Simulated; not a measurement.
# NaFe, PBE: a self-consistent calculation at fixed positions

Program: an electronic-structure code (development build), plane waves with its own PAW datasets. The cell is a known structure type with other elements put in, at an estimated volume. It was generated, and needn't be a real material.

## Input

Lengths are in Å, energies in eV and positions fractional. Keys for the starting density, mixing and convergence are left out.

```yaml
crystal:
  lattice:
    - [0.0, 2.48381, 2.48381]
    - [2.48381, 0.0, 2.48381]
    - [2.48381, 2.48381, 0.0]
  atoms:
    - { symbol: Na, position: [0.5, 0.5, 0.5] }
    - { symbol: Fe, position: [0.0, 0.0, 0.0] }
kpoints:
  mp_grid: { grid: [6, 6, 6], shift: [0.0, 0.0, 0.0] }
magnetization:
  spin_polarized: false
scf:
  occupations: { method: fermi_dirac }
  lower_state_search: "off"
hamiltonian:
  pseudopotentials: { kind: paw }
  xc: pbe
basis:
  ecutwfc: 420
```

## Result

- Free energy: -5962.2370 eV per cell, -2981.1185 eV per atom (its zero depends on the PAW datasets)
- Energy extrapolated to zero smearing: -5962.1331 eV per cell
- Valence electrons: 25
- k-points at the start of the run: 16
- Spin: not polarised

Electrons near each atom are the smooth valence density's integral over a sphere (radii in Å: Na 1.40, Fe 1.40). The spheres may overlap, only waves up to 11 Å⁻¹ are summed, and the values aren't ionic charges.

| Atom | Electrons |
|---|---|
| Na 1 | 8.89 |
| Fe 2 | 15.25 |

Long-wave Fourier components of the smooth valence density, as its integral over the cell times exp(-iG·r), in electrons:

| h k l | d, Å | Re | Im |
|---|---|---|---|
| 0 0 1 | 2.868 | 4.62 | 0.00 |
| 0 1 0 | 2.868 | 4.62 | 0.00 |
| 1 0 0 | 2.868 | 4.62 | 0.00 |
| 1 1 1 | 2.868 | 4.62 | 0.00 |
| 0 1 1 | 2.484 | 16.2 | 0.00 |
| 1 0 1 | 2.484 | 16.2 | 0.00 |
| 1 1 0 | 2.484 | 16.2 | 0.00 |
| 0 1 -1 | 1.756 | 12.2 | 0.00 |
| 1 0 -1 | 1.756 | 12.2 | 0.00 |
| 1 1 2 | 1.756 | 12.2 | 0.00 |
| 1 2 1 | 1.756 | 12.2 | 0.00 |
| 1 -1 0 | 1.756 | 12.2 | 0.00 |
| 2 1 1 | 1.756 | 12.2 | 0.00 |
| 0 1 2 | 1.498 | 2.04 | 0.00 |

This state isn't known to be the ground state.
